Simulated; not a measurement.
# Ge2Fe2Er, r2SCAN: a self-consistent calculation at fixed positions

Program: an electronic-structure code (development build), plane waves with its own PAW datasets. The cell is a known structure type with other elements put in, at an estimated volume. It was generated, and needn't be a real material.

## Input

Lengths are in Å, energies in eV and positions fractional. Keys for the starting density, mixing and convergence are left out.

```yaml
crystal:
  lattice:
    - [0.0, 4.21937009, 0.0]
    - [4.21937009, 0.0, 0.0]
    - [2.10968504, 2.10968504, -4.90051296]
  atoms:
    - { symbol: Ge, position: [0.375, 0.375, 0.25] }
    - { symbol: Ge, position: [0.625, 0.625, 0.75] }
    - { symbol: Fe, position: [0.75, 0.25, 0.5] }
    - { symbol: Fe, position: [0.25, 0.75, 0.5] }
    - { symbol: Er, position: [0.0, 0.0, 0.0] }
kpoints:
  mp_grid: { grid: [5, 5, 4], shift: [0.5, 0.5, 0.0] }
magnetization:
  spin_polarized: true
scf:
  occupations: { method: fermi_dirac }
hamiltonian:
  pseudopotentials: { kind: paw }
  xc: r2scan
basis:
  ecutwfc: 500
```

## Result

- Free energy: -29678.8897 eV per cell, -5935.7779 eV per atom (its zero depends on the PAW datasets)
- Energy extrapolated to zero smearing: -29678.8159 eV per cell
- Valence electrons: 82
- k-points at the start of the run: 33
- Spin: collinear
- Total spin moment of the cell: about 8.0 μB

Electrons near each atom are the smooth valence density's integral over a sphere (radii in Å: Ge 1.40, Fe 1.40, Er 1.40). The spheres may overlap, only waves up to 11 Å⁻¹ are summed, and the values aren't ionic charges. The spin moments are the program's own, from other spheres that don't overlap.

| Atom | Electrons | Spin moment, μB |
|---|---|---|
| Ge 1 | 13.36 | -0.07 |
| Ge 2 | 13.36 | -0.07 |
| Fe 3 | 15.71 | 2.68 |
| Fe 4 | 15.71 | 2.68 |
| Er 5 | 19.74 | 2.83 |

Long-wave Fourier components of the smooth valence density, as its integral over the cell times exp(-iG·r), in electrons:

| h k l | d, Å | Re | Im |
|---|---|---|---|
| 0 0 1 | 4.901 | -9.67 | 0.00 |
| 0 1 1 | 3.876 | 0.98 | 0.00 |
| 1 0 1 | 3.876 | 0.98 | 0.00 |
| 0 1 0 | 3.876 | 0.98 | 0.00 |
| 1 0 0 | 3.876 | 0.98 | 0.00 |
| 1 1 1 | 2.983 | 10.8 | 0.00 |
| 1 -1 0 | 2.983 | 10.8 | 0.00 |
| 0 1 2 | 2.583 | 25.4 | 0.00 |
| 1 0 2 | 2.583 | 25.4 | 0.00 |
| 0 1 -1 | 2.583 | 25.4 | 0.00 |
| 1 0 -1 | 2.583 | 25.4 | 0.00 |
| 1 1 0 | 2.548 | 33.3 | 0.00 |
| 1 1 2 | 2.548 | 33.3 | 0.00 |
| 1 -1 1 | 2.548 | 33.3 | 0.00 |

This state isn't known to be the ground state. An open f shell has many self-consistent states, and a run often ends in a higher one.
